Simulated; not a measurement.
# Ba2Zn2F8, LDA: a self-consistent calculation at fixed positions

Program: an electronic-structure code (development build), plane waves with its own PAW datasets. The cell is disordered. It was generated, and needn't be a real material.

## Input

Lengths are in Å, energies in eV and positions fractional. Keys for the starting density, mixing and convergence are left out.

```yaml
crystal:
  lattice:
    - [6.112629, -0.238511, 0.127802]
    - [-0.056483, 5.620812, -0.013545]
    - [-0.248926, -0.266183, 5.50664]
  atoms:
    - { symbol: Ba, position: [0.275651, 0.084537, 0.007781] }
    - { symbol: Ba, position: [0.759926, 0.923161, 0.599024] }
    - { symbol: Zn, position: [0.695792, 0.433673, 0.885477] }
    - { symbol: Zn, position: [0.357028, 0.511654, 0.60398] }
    - { symbol: F, position: [0.362248, 0.578587, 0.992894] }
    - { symbol: F, position: [0.009777, 0.532576, 0.718139] }
    - { symbol: F, position: [0.270612, 0.674092, 0.273482] }
    - { symbol: F, position: [0.025909, 0.651702, 0.101019] }
    - { symbol: F, position: [0.699708, 0.521891, 0.275451] }
    - { symbol: F, position: [0.594532, 0.748738, 0.100528] }
    - { symbol: F, position: [0.886524, 0.221342, 0.226925] }
    - { symbol: F, position: [0.975656, 0.534814, 0.386909] }
kpoints:
  mp_grid: { grid: [3, 3, 3], shift: [0.0, 0.0, 0.5] }
magnetization:
  spin_polarized: false
scf:
  occupations: { method: fermi_dirac }
  lower_state_search: "off"
hamiltonian:
  pseudopotentials: { kind: paw }
  xc: lda
basis:
  ecutwfc: 420
```

## Result

- Free energy: -24390.3469 eV per cell, -2032.5289 eV per atom (its zero depends on the PAW datasets)
- Energy extrapolated to zero smearing: -24390.2345 eV per cell
- Valence electrons: 100
- k-points at the start of the run: 14
- Spin: not polarised

Electrons near each atom are the smooth valence density's integral over a sphere (radii in Å: Ba 1.40, Zn 1.40, F 0.96). The spheres may overlap, only waves up to 11 Å⁻¹ are summed, and the values aren't ionic charges.

| Atom | Electrons |
|---|---|
| Ba 1 | 7.29 |
| Ba 2 | 7.30 |
| Zn 3 | 11.11 |
| Zn 4 | 11.07 |
| F 5 | 6.71 |
| F 6 | 6.61 |
| F 7 | 6.65 |
| F 8 | 6.60 |
| F 9 | 6.62 |
| F 10 | 6.69 |
| F 11 | 6.62 |
| F 12 | 6.58 |

Long-wave Fourier components of the smooth valence density, as its integral over the cell times exp(-iG·r), in electrons:

| h k l | d, Å | Re | Im |
|---|---|---|---|
| 1 0 0 | 6.109 | 0.98 | 4.27 |
| 0 1 0 | 5.607 | -39.0 | 14.2 |
| 0 0 1 | 5.510 | 10.8 | -7.92 |
| 1 -1 0 | 4.238 | -7.39 | 4.99 |
| 1 0 -1 | 4.143 | -8.33 | 6.80 |
| 1 0 1 | 4.042 | -4.88 | -5.85 |
| 0 1 -1 | 4.035 | -6.14 | 2.63 |
| 1 1 0 | 4.031 | 7.12 | -2.16 |
| 0 1 1 | 3.833 | 7.76 | -0.99 |
| 1 -1 1 | 3.395 | 2.90 | -2.97 |
| 1 1 -1 | 3.339 | 14.7 | -12.1 |
| 1 -1 -1 | 3.325 | -1.16 | -17.1 |
| 1 1 1 | 3.174 | -6.01 | -15.5 |
| 2 0 0 | 3.055 | -7.15 | 7.59 |

This state isn't known to be the ground state.
